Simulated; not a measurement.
# Sb2Na2Ti2O, r2SCAN: a self-consistent calculation at fixed positions

Program: an electronic-structure code (development build), plane waves with its own PAW datasets. The cell matches entry 1521710 of the Crystallography Open Database, at 1.044 times its volume per atom.

## Input

Lengths are in Å, energies in eV and positions fractional. Keys for the starting density, mixing and convergence are left out.

```yaml
crystal:
  lattice:
    - [-2.10623897, 2.10623897, 8.39834036]
    - [2.10623897, -2.10623897, 8.39834036]
    - [2.10623897, 2.10623897, -8.39834036]
  atoms:
    - { symbol: Sb, position: [0.12149, 0.12149, 0.0] }
    - { symbol: Sb, position: [0.87851, 0.87851, 0.0] }
    - { symbol: Na, position: [0.3188, 0.3188, 0.0] }
    - { symbol: Na, position: [0.6812, 0.6812, 0.0] }
    - { symbol: Ti, position: [0.5, 0.0, 0.5], spin: 1.0 }
    - { symbol: Ti, position: [0.0, 0.5, 0.5], spin: 1.0 }
    - { symbol: O, position: [0.5, 0.5, 0.0] }
kpoints:
  mp_grid: { grid: [5, 5, 6], shift: [0.5, 0.5, 0.0] }
magnetization:
  spin_polarized: true
scf:
  occupations: { method: fermi_dirac, width: 0.0251 }
hamiltonian:
  pseudopotentials: { kind: paw }
  xc: r2scan
basis:
  ecutwfc: 500
```

## Result

- Free energy: -21558.9246 eV per cell, -3079.8464 eV per atom (its zero depends on the PAW datasets)
- Energy extrapolated to zero smearing: -21558.9224 eV per cell
- Valence electrons: 78
- k-points at the start of the run: 48
- Spin: collinear
- Total spin moment of the cell: about 1.6 μB

Electrons near each atom are the smooth valence density's integral over a sphere (radii in Å: Sb 1.40, Na 1.40, Ti 1.40, O 0.95). The spheres may overlap, only waves up to 11 Å⁻¹ are summed, and the values aren't ionic charges. The spin moments are the program's own, from other spheres that don't overlap.

| Atom | Electrons | Spin moment, μB |
|---|---|---|
| Sb 1 | 13.28 | -0.04 |
| Sb 2 | 13.28 | -0.04 |
| Na 3 | 8.26 | 0.00 |
| Na 4 | 8.26 | 0.00 |
| Ti 5 | 10.89 | 0.55 |
| Ti 6 | 10.89 | 0.55 |
| O 7 | 5.73 | -0.02 |

Long-wave Fourier components of the smooth valence density, as its integral over the cell times exp(-iG·r), in electrons:

| h k l | d, Å | Re | Im |
|---|---|---|---|
| 1 1 -1 | 8.398 | 18.2 | 0.00 |
| 2 2 -2 | 4.199 | -1.73 | 0.00 |
| 0 1 0 | 4.086 | 4.75 | 0.00 |
| 0 1 -1 | 4.086 | 4.75 | 0.00 |
| 1 0 0 | 4.086 | 4.75 | 0.00 |
| 1 0 -1 | 4.086 | 4.75 | 0.00 |
| 1 2 -2 | 3.366 | -4.22 | 0.00 |
| 1 2 -1 | 3.366 | -4.22 | 0.00 |
| 2 1 -2 | 3.366 | -4.22 | 0.00 |
| 2 1 -1 | 3.366 | -4.22 | 0.00 |
| 0 0 1 | 2.979 | 21.1 | 0.00 |
| 1 -1 0 | 2.979 | 21.1 | 0.00 |
| 0 2 -1 | 2.807 | -17.1 | 0.00 |
| 1 1 0 | 2.807 | -17.1 | 0.00 |

This state isn't known to be the ground state.
